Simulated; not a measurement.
# Ni4F3Ga2, a composed functional: a self-consistent calculation at fixed positions

Program: an electronic-structure code (development build), plane waves with its own PAW datasets. The cell is a known structure type with other elements put in, at an estimated volume. It was generated, and needn't be a real material.

## Input

Lengths are in Å, energies in eV and positions fractional. Keys for the starting density, mixing and convergence are left out.

```yaml
crystal:
  lattice:
    - [-8.90776897, 0.0, 0.0]
    - [0.0, 0.0, 3.66351816]
    - [-0.58676952, 3.57536836, 1.83175908]
  atoms:
    - { symbol: Ni, position: [0.9144, 0.3599, 0.2802] }
    - { symbol: Ni, position: [0.0856, 0.6401, 0.7198] }
    - { symbol: F, position: [0.6239, 0.379, 0.242] }
    - { symbol: F, position: [0.3761, 0.621, 0.758] }
    - { symbol: Ga, position: [0.3213, 0.214, 0.572] }
    - { symbol: Ga, position: [0.6787, 0.786, 0.428] }
    - { symbol: F, position: [0.0, 0.0, 0.0] }
    - { symbol: Ni, position: [0.7395, 0.0843, 0.8314] }
    - { symbol: Ni, position: [0.2605, 0.9157, 0.1686] }
kpoints:
  mp_grid: { grid: [2, 6, 5], shift: [0.5, 0.5, 0.0] }
magnetization:
  spin_polarized: false
scf:
  occupations: { method: gaussian, width: 0.0977 }
  lower_state_search: "off"
hamiltonian:
  pseudopotentials: { kind: paw }
  xc: { exchange: b88, correlation: pbe }
basis:
  ecutwfc: 420
```

## Result

- Free energy: -33398.2492 eV per cell, -3710.9166 eV per atom (its zero depends on the PAW datasets)
- Energy extrapolated to zero smearing: -33398.2143 eV per cell
- Valence electrons: 119
- k-points at the start of the run: 30
- Spin: not polarised

Electrons near each atom are the smooth valence density's integral over a sphere (radii in Å: Ni 1.38, F 0.96, Ga 1.40). The spheres may overlap, only waves up to 11 Å⁻¹ are summed, and the values aren't ionic charges.

| Atom | Electrons |
|---|---|
| Ni 1 | 17.42 |
| Ni 2 | 17.42 |
| F 3 | 6.70 |
| F 4 | 6.70 |
| Ga 5 | 12.38 |
| Ga 6 | 12.38 |
| F 7 | 6.66 |
| Ni 8 | 17.69 |
| Ni 9 | 17.69 |

Long-wave Fourier components of the smooth valence density, as its integral over the cell times exp(-iG·r), in electrons:

| h k l | d, Å | Re | Im |
|---|---|---|---|
| 1 0 0 | 8.790 | 14.0 | 0.00 |
| 2 0 0 | 4.395 | -23.3 | 0.00 |
| 0 0 1 | 3.575 | -2.47 | 0.00 |
| 1 0 1 | 3.517 | 12.2 | 0.00 |
| 0 1 0 | 3.260 | 8.08 | 0.00 |
| 0 1 1 | 3.260 | 8.08 | 0.00 |
| 1 0 -1 | 3.139 | 2.02 | 0.00 |
| 1 1 1 | 3.133 | -21.4 | 0.00 |
| 1 -1 0 | 3.133 | -21.4 | 0.00 |
| 2 0 1 | 3.024 | 9.74 | 0.00 |
| 1 1 0 | 2.986 | 6.65 | 0.00 |
| 1 -1 -1 | 2.986 | 6.66 | 0.00 |
| 3 0 0 | 2.930 | 34.1 | 0.00 |
| 2 1 1 | 2.716 | -49.2 | 0.00 |

This state isn't known to be the ground state.
